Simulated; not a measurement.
# SmPd2Ga2, PBE: a self-consistent calculation at fixed positions

Program: an electronic-structure code (development build), plane waves with its own PAW datasets. The cell is strained, with displaced atoms. It was generated, and needn't be a real material.

## Input

Lengths are in Å, energies in eV and positions fractional. Keys for the starting density, mixing and convergence are left out.

```yaml
crystal:
  lattice:
    - [0.002316, 4.280369, 0.032879]
    - [4.273148, 0.002316, 0.028604]
    - [2.102413, 2.100744, -5.2529]
  atoms:
    - { symbol: Sm, position: [0.889254, 0.9612, 0.058323] }
    - { symbol: Pd, position: [0.767074, 0.170143, 0.478313] }
    - { symbol: Pd, position: [0.239526, 0.706056, 0.499869] }
    - { symbol: Ga, position: [0.447758, 0.338475, 0.240536] }
    - { symbol: Ga, position: [0.667769, 0.612569, 0.759005] }
kpoints:
  mp_grid: { grid: [5, 5, 4], shift: [0.5, 0.0, 0.0] }
magnetization:
  spin_polarized: false
scf:
  occupations: { method: fermi_dirac }
  lower_state_search: "off"
hamiltonian:
  pseudopotentials: { kind: paw }
  xc: pbe
basis:
  ecutwfc: 420
```

## Result

- Free energy: -29753.9874 eV per cell, -5950.7975 eV per atom (its zero depends on the PAW datasets)
- Energy extrapolated to zero smearing: -29753.5552 eV per cell
- Valence electrons: 78
- k-points at the start of the run: 51
- Spin: not polarised

Electrons near each atom are the smooth valence density's integral over a sphere (radii in Å: Sm 1.40, Pd 1.40, Ga 1.40). The spheres may overlap, only waves up to 11 Å⁻¹ are summed, and the values aren't ionic charges.

| Atom | Electrons |
|---|---|
| Sm 1 | 13.77 |
| Pd 2 | 17.47 |
| Pd 3 | 17.41 |
| Ga 4 | 12.54 |
| Ga 5 | 12.35 |

Long-wave Fourier components of the smooth valence density, as its integral over the cell times exp(-iG·r), in electrons:

| h k l | d, Å | Re | Im |
|---|---|---|---|
| 0 0 1 | 5.283 | -17.7 | -6.69 |
| 1 0 0 | 3.988 | -4.22 | 12.7 |
| 0 1 0 | 3.980 | 0.10 | 1.72 |
| 1 0 1 | 3.946 | -3.45 | 8.54 |
| 0 1 1 | 3.943 | -10.0 | -6.10 |
| 1 1 1 | 3.025 | 3.99 | -8.99 |
| 1 -1 0 | 3.022 | 2.32 | 4.05 |
| 1 0 -1 | 2.740 | 9.98 | 3.58 |
| 0 1 -1 | 2.736 | 17.7 | 6.05 |
| 0 1 2 | 2.700 | 20.7 | 0.46 |
| 1 0 2 | 2.699 | 17.7 | -4.53 |
| 1 1 0 | 2.649 | 24.2 | 13.6 |
| 0 0 2 | 2.641 | 9.21 | -2.31 |
| 1 -1 -1 | 2.625 | 26.1 | -5.60 |

This state isn't known to be the ground state.
